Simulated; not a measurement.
# F6Be, LC-ωPBE: a self-consistent calculation at fixed positions

Program: an electronic-structure code (development build), plane waves with its own PAW datasets. The system is an isolated atom, molecule or cluster in a periodic box.

## Input

Lengths are in Å, energies in eV and positions fractional. Keys for the starting density, mixing and convergence are left out.

```yaml
crystal:
  lattice:
    - [11.877033, 0.0, 0.0]
    - [0.0, 11.877033, 0.0]
    - [0.0, 0.0, 11.877033]
  atoms:
    - { symbol: F, position: [0.5, 0.372854916, 0.414477314] }
    - { symbol: F, position: [0.389889213, 0.436427458, 0.585522686] }
    - { symbol: F, position: [0.389889213, 0.563572542, 0.414477314] }
    - { symbol: F, position: [0.610110787, 0.436427458, 0.585522686] }
    - { symbol: F, position: [0.610110787, 0.563572542, 0.414477314] }
    - { symbol: Be, position: [0.5, 0.5, 0.5] }
    - { symbol: F, position: [0.5, 0.627145084, 0.585522686] }
kpoints:
  mp_grid: { grid: [1, 1, 1], shift: [0, 0, 0] }
magnetization:
  spin_polarized: false
scf:
  occupations: { method: gaussian, width: 0.1809 }
hamiltonian:
  pseudopotentials: { kind: paw }
  xc: lc_wpbe
basis:
  ecutwfc: 420
```

## Result

- Free energy: -4929.5504 eV per cell, -704.2215 eV per atom (its zero depends on the PAW datasets)
- Valence electrons: 44
- k-points at the start of the run: 1
- Spin: not polarised

Electrons near each atom are the smooth valence density's integral over a sphere (radii in Å: F 0.96, Be 1.31). The spheres may overlap, only waves up to 11 Å⁻¹ are summed, and the values aren't ionic charges.

| Atom | Electrons |
|---|---|
| F 1 | 6.41 |
| F 2 | 6.41 |
| F 3 | 6.41 |
| F 4 | 6.41 |
| F 5 | 6.41 |
| Be 6 | 2.87 |
| F 7 | 6.41 |

Long-wave Fourier components of the smooth valence density, as its integral over the cell times exp(-iG·r), in electrons:

| h k l | d, Å | Re | Im |
|---|---|---|---|
| 0 0 1 | 11.877 | -37.2 | 0.00 |
| 0 1 0 | 11.877 | -36.6 | 0.00 |
| 1 0 0 | 11.877 | -36.6 | 0.00 |
| 0 1 1 | 8.398 | 31.4 | 0.00 |
| 0 1 -1 | 8.398 | 30.6 | 0.00 |
| 1 0 1 | 8.398 | 31.0 | 0.00 |
| 1 0 -1 | 8.398 | 31.0 | 0.00 |
| 1 1 0 | 8.398 | 30.1 | 0.00 |
| 1 -1 0 | 8.398 | 30.1 | 0.00 |
| 1 1 1 | 6.857 | -24.7 | 0.00 |
| 1 1 -1 | 6.857 | -26.3 | 0.00 |
| 1 -1 1 | 6.857 | -26.3 | 0.00 |
| 1 -1 -1 | 6.857 | -24.7 | 0.00 |
| 0 0 2 | 5.939 | 19.8 | 0.00 |

This state isn't known to be the ground state.
